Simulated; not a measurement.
# Cs2YCl6Na, PBE: a self-consistent calculation at fixed positions

Program: an electronic-structure code (development build), plane waves with its own PAW datasets. The cell is strained, with displaced atoms. It was generated, and needn't be a real material.

## Input

Lengths are in Å, energies in eV and positions fractional. Keys for the starting density, mixing and convergence are left out.

```yaml
crystal:
  lattice:
    - [-0.036204, 5.400891, 5.27911]
    - [5.1913, -0.013271, 5.256177]
    - [5.147474, 5.334131, 0.030556]
  atoms:
    - { symbol: Cs, position: [0.237999, 0.240152, 0.261596] }
    - { symbol: Cs, position: [0.771383, 0.772167, 0.735765] }
    - { symbol: "Y", position: [0.008387, 0.996274, 0.982933] }
    - { symbol: Cl, position: [0.75666, 0.248423, 0.250261] }
    - { symbol: Cl, position: [0.247917, 0.770656, 0.247148] }
    - { symbol: Cl, position: [0.238971, 0.785669, 0.755688] }
    - { symbol: Cl, position: [0.740819, 0.243607, 0.755494] }
    - { symbol: Cl, position: [0.232556, 0.272713, 0.761992] }
    - { symbol: Cl, position: [0.737726, 0.768218, 0.258971] }
    - { symbol: Na, position: [0.53146, 0.502576, 0.504843] }
kpoints:
  mp_grid: { grid: [3, 3, 3], shift: [0.0, 0.0, 0.0] }
magnetization:
  spin_polarized: false
scf:
  occupations: { method: fermi_dirac, width: 0.0295 }
  lower_state_search: "off"
hamiltonian:
  pseudopotentials: { kind: paw }
  xc: pbe
basis:
  ecutwfc: 420
```

## Result

- Free energy: -23174.2692 eV per cell, -2317.4269 eV per atom (its zero depends on the PAW datasets)
- Energy extrapolated to zero smearing: -23174.2692 eV per cell
- Valence electrons: 80
- k-points at the start of the run: 14
- Spin: not polarised

Electrons near each atom are the smooth valence density's integral over a sphere (radii in Å: Cs 1.40, Y 1.40, Cl 1.28, Na 1.40). The spheres may overlap, only waves up to 11 Å⁻¹ are summed, and the values aren't ionic charges.

| Atom | Electrons |
|---|---|
| Cs 1 | 6.68 |
| Cs 2 | 6.68 |
| Y 3 | 8.99 |
| Cl 4 | 6.25 |
| Cl 5 | 6.23 |
| Cl 6 | 6.36 |
| Cl 7 | 6.27 |
| Cl 8 | 6.25 |
| Cl 9 | 6.27 |
| Na 10 | 8.41 |

Long-wave Fourier components of the smooth valence density, as its integral over the cell times exp(-iG·r), in electrons:

| h k l | d, Å | Re | Im |
|---|---|---|---|
| 1 0 0 | 6.132 | 2.75 | 1.17 |
| 0 1 0 | 6.098 | 4.18 | 0.01 |
| 1 1 1 | 6.077 | -0.97 | 2.48 |
| 0 0 1 | 6.031 | 0.10 | 1.03 |
| 1 0 1 | 5.373 | 15.1 | -1.13 |
| 1 1 0 | 5.252 | 15.2 | -1.87 |
| 0 1 1 | 5.187 | 15.2 | -0.32 |
| 2 1 1 | 3.775 | 12.1 | -4.69 |
| 1 -1 0 | 3.761 | 13.0 | -1.57 |
| 0 1 -1 | 3.737 | 12.9 | -0.73 |
| 1 1 2 | 3.704 | 12.5 | -1.27 |
| 1 2 1 | 3.693 | 12.9 | 1.46 |
| 1 0 -1 | 3.688 | 12.7 | -3.91 |
| 2 0 1 | 3.245 | -0.34 | 2.93 |

This state isn't known to be the ground state.
